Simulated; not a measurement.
# KF6RhRb2, PBE: a self-consistent calculation at fixed positions

Program: an electronic-structure code (development build), plane waves with its own PAW datasets. The cell is strained, with displaced atoms. It was generated, and needn't be a real material.

## Input

Lengths are in Å, energies in eV and positions fractional. Keys for the starting density, mixing and convergence are left out.

```yaml
crystal:
  lattice:
    - [0.047718, 4.421028, 4.306121]
    - [4.3717, 0.026662, 4.327177]
    - [4.393953, 4.464338, 0.004408]
  atoms:
    - { symbol: K, position: [0.499993, 0.501172, 0.503369] }
    - { symbol: F, position: [0.774233, 0.223518, 0.223464] }
    - { symbol: F, position: [0.226912, 0.76846, 0.228368] }
    - { symbol: F, position: [0.218294, 0.788056, 0.786585] }
    - { symbol: F, position: [0.772886, 0.228682, 0.78453] }
    - { symbol: F, position: [0.226507, 0.224819, 0.762631] }
    - { symbol: F, position: [0.776927, 0.781986, 0.217998] }
    - { symbol: Rh, position: [0.996852, 0.004788, 0.007667] }
    - { symbol: Rb, position: [0.249826, 0.244484, 0.25394] }
    - { symbol: Rb, position: [0.749902, 0.75396, 0.749111] }
kpoints:
  mp_grid: { grid: [4, 4, 4], shift: [0.5, 0.0, 0.0] }
magnetization:
  spin_polarized: false
scf:
  occupations: { method: methfessel_paxton, width: 0.1048 }
  lower_state_search: "off"
hamiltonian:
  pseudopotentials: { kind: paw }
  xc: pbe
basis:
  ecutwfc: 420
```

## Result

- Free energy: -19332.1300 eV per cell, -1933.2130 eV per atom (its zero depends on the PAW datasets)
- Energy extrapolated to zero smearing: -19332.1300 eV per cell
- Valence electrons: 86
- k-points at the start of the run: 32
- Spin: not polarised

Electrons near each atom are the smooth valence density's integral over a sphere (radii in Å: K 1.40, F 0.96, Rh 1.40, Rb 1.40). The spheres may overlap, only waves up to 11 Å⁻¹ are summed, and the values aren't ionic charges.

| Atom | Electrons |
|---|---|
| K 1 | 7.98 |
| F 2 | 6.76 |
| F 3 | 6.71 |
| F 4 | 6.75 |
| F 5 | 6.71 |
| F 6 | 6.73 |
| F 7 | 6.74 |
| Rh 8 | 17.07 |
| Rb 9 | 7.45 |
| Rb 10 | 7.45 |

Long-wave Fourier components of the smooth valence density, as its integral over the cell times exp(-iG·r), in electrons:

| h k l | d, Å | Re | Im |
|---|---|---|---|
| 1 1 1 | 5.072 | 14.8 | -0.76 |
| 0 0 1 | 5.065 | 13.4 | -0.58 |
| 0 1 0 | 5.032 | 13.9 | -0.50 |
| 1 0 0 | 5.000 | 13.1 | 0.29 |
| 1 0 1 | 4.429 | 21.2 | 0.60 |
| 0 1 1 | 4.359 | 21.5 | -0.27 |
| 1 1 0 | 4.314 | 21.2 | 0.09 |
| 1 1 2 | 3.132 | 15.4 | 0.99 |
| 0 1 -1 | 3.096 | 14.6 | 0.69 |
| 2 1 1 | 3.084 | 14.7 | -0.70 |
| 1 -1 0 | 3.082 | 14.6 | 0.13 |
| 1 2 1 | 3.075 | 15.1 | -0.64 |
| 1 0 -1 | 3.057 | 14.5 | 1.58 |
| 1 0 2 | 2.673 | 3.79 | -0.10 |

This state isn't known to be the ground state.
